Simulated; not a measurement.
# C3Bi2Ho2, PBE: a self-consistent calculation at fixed positions

Program: an electronic-structure code (development build), plane waves with its own PAW datasets. The cell is a known structure type with other elements put in, then strained and with its atoms displaced. It was generated, and needn't be a real material.

## Input

Lengths are in Å, energies in eV and positions fractional. Keys for the starting density, mixing and convergence are left out.

```yaml
crystal:
  lattice:
    - [0.069948, 3.771983, 0.08894]
    - [6.486559, -1.763636, -0.004465]
    - [2.304153, -0.097084, -5.698983]
  atoms:
    - { symbol: C, position: [0.74925, 0.499454, 0.716095] }
    - { symbol: C, position: [0.260292, 0.506391, 0.27352] }
    - { symbol: C, position: [0.010982, 0.992276, 0.990855] }
    - { symbol: Bi, position: [0.155447, 0.306148, 0.667242] }
    - { symbol: Bi, position: [0.840823, 0.693, 0.333645] }
    - { symbol: Ho, position: [0.397068, 0.777615, 0.827351] }
    - { symbol: Ho, position: [0.616763, 0.234667, 0.165703] }
kpoints:
  mp_grid: { grid: [5, 3, 3], shift: [0.5, 0.0, 0.0] }
magnetization:
  spin_polarized: false
scf:
  occupations: { method: fermi_dirac }
  lower_state_search: "off"
hamiltonian:
  pseudopotentials: { kind: paw }
  xc: pbe
basis:
  ecutwfc: 420
```

## Result

- Free energy: -48173.4095 eV per cell, -6881.9156 eV per atom (its zero depends on the PAW datasets)
- Energy extrapolated to zero smearing: -48172.6998 eV per cell
- Valence electrons: 84
- k-points at the start of the run: 23
- Spin: not polarised

Electrons near each atom are the smooth valence density's integral over a sphere (radii in Å: C 1.06, Bi 1.40, Ho 1.40). The spheres may overlap, only waves up to 11 Å⁻¹ are summed, and the values aren't ionic charges.

| Atom | Electrons |
|---|---|
| C 1 | 3.67 |
| C 2 | 3.64 |
| C 3 | 3.55 |
| Bi 4 | 13.03 |
| Bi 5 | 13.05 |
| Ho 6 | 18.89 |
| Ho 7 | 18.88 |

Long-wave Fourier components of the smooth valence density, as its integral over the cell times exp(-iG·r), in electrons:

| h k l | d, Å | Re | Im |
|---|---|---|---|
| 0 1 0 | 6.055 | -7.29 | 0.10 |
| 0 0 1 | 5.708 | 7.87 | 0.59 |
| 0 1 1 | 5.231 | -0.23 | 0.87 |
| 1 0 0 | 3.651 | -10.4 | 0.95 |
| 0 1 -1 | 3.549 | 20.0 | -1.82 |
| 1 -1 0 | 3.544 | -8.25 | -0.13 |
| 1 -1 -1 | 3.242 | 10.8 | -0.33 |
| 0 2 1 | 3.212 | -21.5 | 1.50 |
| 1 0 1 | 3.171 | 9.99 | -0.09 |
| 0 1 2 | 3.054 | -28.4 | 0.52 |
| 0 2 0 | 3.027 | -31.0 | 2.05 |
| 1 0 -1 | 2.989 | -33.7 | 0.82 |
| 0 0 2 | 2.854 | -23.3 | -0.57 |
| 1 1 0 | 2.829 | 1.83 | -1.38 |

This state isn't known to be the ground state.
